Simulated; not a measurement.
# UO2F2, PBE0: a self-consistent calculation at fixed positions

Program: an electronic-structure code (development build), plane waves with its own PAW datasets. The cell matches entry 9009152 of the Crystallography Open Database, at 1.000 times its volume per atom.

## Input

Lengths are in Å, energies in eV and positions fractional. Keys for the starting density, mixing and convergence are left out.

```yaml
crystal:
  lattice:
    - [2.103, 1.21417, 5.23067]
    - [-2.103, 1.21417, 5.23067]
    - [0.0, -2.42834, 5.23067]
  atoms:
    - { symbol: U, position: [0.0, 0.0, 0.0], spin: 2.0 }
    - { symbol: O, position: [0.122, 0.122, 0.122] }
    - { symbol: O, position: [0.878, 0.878, 0.878] }
    - { symbol: F, position: [0.294, 0.294, 0.294] }
    - { symbol: F, position: [0.706, 0.706, 0.706] }
kpoints:
  mp_grid: { grid: [3, 3, 3], shift: [0, 0, 0] }
magnetization:
  spin_polarized: true
scf:
  occupations: { method: gaussian, width: 0.0262 }
hamiltonian:
  pseudopotentials: { kind: paw }
  xc: pbe0
basis:
  ecutwfc: 420
```

## Result

The hybrid ran on the mesh above. Its free energy and density were then corrected to a 5×5×5 mesh, by adding the change that a PBE run showed between the two meshes.

- Free energy: -16841.5573 eV per cell, -3368.3115 eV per atom (its zero depends on the PAW datasets)
- Valence electrons: 40
- k-points at the start of the run: 6
- Spin: collinear, with every site's spin moment under 0.01 μB

Electrons near each atom are the smooth valence density's integral over a sphere (radii in Å: U 1.40, O 0.95, F 0.96). The spheres may overlap, only waves up to 11 Å⁻¹ are summed, and the values aren't ionic charges.

| Atom | Electrons |
|---|---|
| U 1 | 11.19 |
| O 2 | 5.63 |
| O 3 | 5.63 |
| F 4 | 6.73 |
| F 5 | 6.73 |

Long-wave Fourier components of the smooth valence density, as the integral over the cell of the density times exp(-iG·r), in electrons:

| h k l | d, Å | Re | Im |
|---|---|---|---|
| 1 1 1 | 5.231 | 11.7 | 0.00 |
| 1 0 0 | 3.548 | 10.6 | 0.00 |
| 0 0 1 | 3.548 | 10.6 | 0.00 |
| 0 1 0 | 3.548 | 10.6 | 0.00 |
| 1 0 1 | 3.304 | -3.24 | 0.00 |
| 0 1 1 | 3.304 | -3.24 | 0.00 |
| 1 1 0 | 3.304 | -3.24 | 0.00 |
| 2 1 1 | 2.669 | 0.76 | 0.00 |
| 1 1 2 | 2.669 | 0.76 | 0.00 |
| 1 2 1 | 2.669 | 0.76 | 0.00 |
| 2 2 2 | 2.615 | 3.78 | 0.00 |
| 2 1 2 | 2.378 | -11.9 | 0.00 |
| 1 2 2 | 2.378 | -11.9 | 0.00 |
| 2 2 1 | 2.378 | -11.9 | 0.00 |

This state isn't known to be the ground state. An open f shell has many self-consistent states, and a run often ends in a higher one.
